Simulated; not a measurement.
# Si2Fe4V2, r2SCAN: a self-consistent calculation at fixed positions

Program: an electronic-structure code (development build), plane waves with its own PAW datasets. The cell matches entry 1539793 of the Crystallography Open Database, at 1.016 times its volume per atom.

## Input

Lengths are in Å, energies in eV and positions fractional. Keys for the starting density, mixing and convergence are left out.

```yaml
crystal:
  lattice:
    - [0.0, 2.830422, 2.830422]
    - [5.660844, 0.0, 5.660844]
    - [2.830422, 2.830422, 0.0]
  atoms:
    - { symbol: Si, position: [0.5, 0.25, 0.5] }
    - { symbol: Si, position: [0.5, 0.75, 0.5] }
    - { symbol: Fe, position: [0.25, 0.125, 0.25], spin: 4.0 }
    - { symbol: Fe, position: [0.25, 0.625, 0.25], spin: -4.0 }
    - { symbol: Fe, position: [0.75, 0.375, 0.75], spin: 4.0 }
    - { symbol: Fe, position: [0.75, 0.875, 0.75], spin: -4.0 }
    - { symbol: V, position: [0.0, 0.0, 0.0], spin: 2.0 }
    - { symbol: V, position: [0.0, 0.5, 0.0], spin: -2.0 }
kpoints:
  mp_grid: { grid: [6, 3, 6], shift: [0.0, 0.5, 0.0] }
magnetization:
  spin_polarized: true
  magnetic_field: 244.14
scf:
  occupations: { method: cold, width: 0.015 }
hamiltonian:
  pseudopotentials: { kind: paw }
  xc: r2scan
basis:
  ecutwfc: 500
```

## Result

- Free energy: -25058.4076 eV per cell, -3132.3009 eV per atom (its zero depends on the PAW datasets)
- Energy extrapolated to zero smearing: -25058.4076 eV per cell
- Valence electrons: 98
- k-points at the start of the run: 56 (the crystal's symmetry wasn't imposed)
- Spin: collinear
- Total spin moment of the cell: about 0.0 μB

Electrons near each atom are the smooth valence density's integral over a sphere (radii in Å: Si 1.40, Fe 1.40, V 1.40). The spheres may overlap, only waves up to 11 Å⁻¹ are summed, and the values aren't ionic charges. The spin moments are the program's own, from other spheres that don't overlap.

| Atom | Electrons | Spin moment, μB |
|---|---|---|
| Si 1 | 3.94 | 0.01 |
| Si 2 | 3.94 | -0.01 |
| Fe 3 | 16.30 | 1.50 |
| Fe 4 | 16.30 | -1.49 |
| Fe 5 | 16.30 | 1.50 |
| Fe 6 | 16.30 | -1.49 |
| V 7 | 12.72 | 0.00 |
| V 8 | 12.72 | 0.00 |

Long-wave Fourier components of the smooth valence density, as its integral over the cell times exp(-iG·r), in electrons:

| h k l | d, Å | Re | Im |
|---|---|---|---|
| 0 0 1 | 3.268 | 15.0 | 0.00 |
| 0 2 0 | 3.268 | 15.0 | 0.00 |
| 1 0 0 | 3.268 | 15.0 | 0.00 |
| 1 2 1 | 3.268 | 15.0 | 0.00 |
| 0 2 1 | 2.830 | -26.7 | 0.00 |
| 1 0 1 | 2.830 | -26.7 | 0.00 |
| 1 2 0 | 2.830 | -26.7 | 0.00 |
| 0 2 -1 | 2.001 | 44.8 | 0.00 |
| 1 0 -1 | 2.001 | 44.8 | 0.00 |
| 1 2 2 | 2.001 | 44.8 | 0.00 |
| 1 4 1 | 2.001 | 44.8 | 0.00 |
| 1 -2 0 | 2.001 | 44.8 | 0.00 |
| 2 2 1 | 2.001 | 44.8 | 0.00 |
| 1 2 -1 | 1.707 | 9.49 | 0.00 |

This state isn't known to be the ground state.
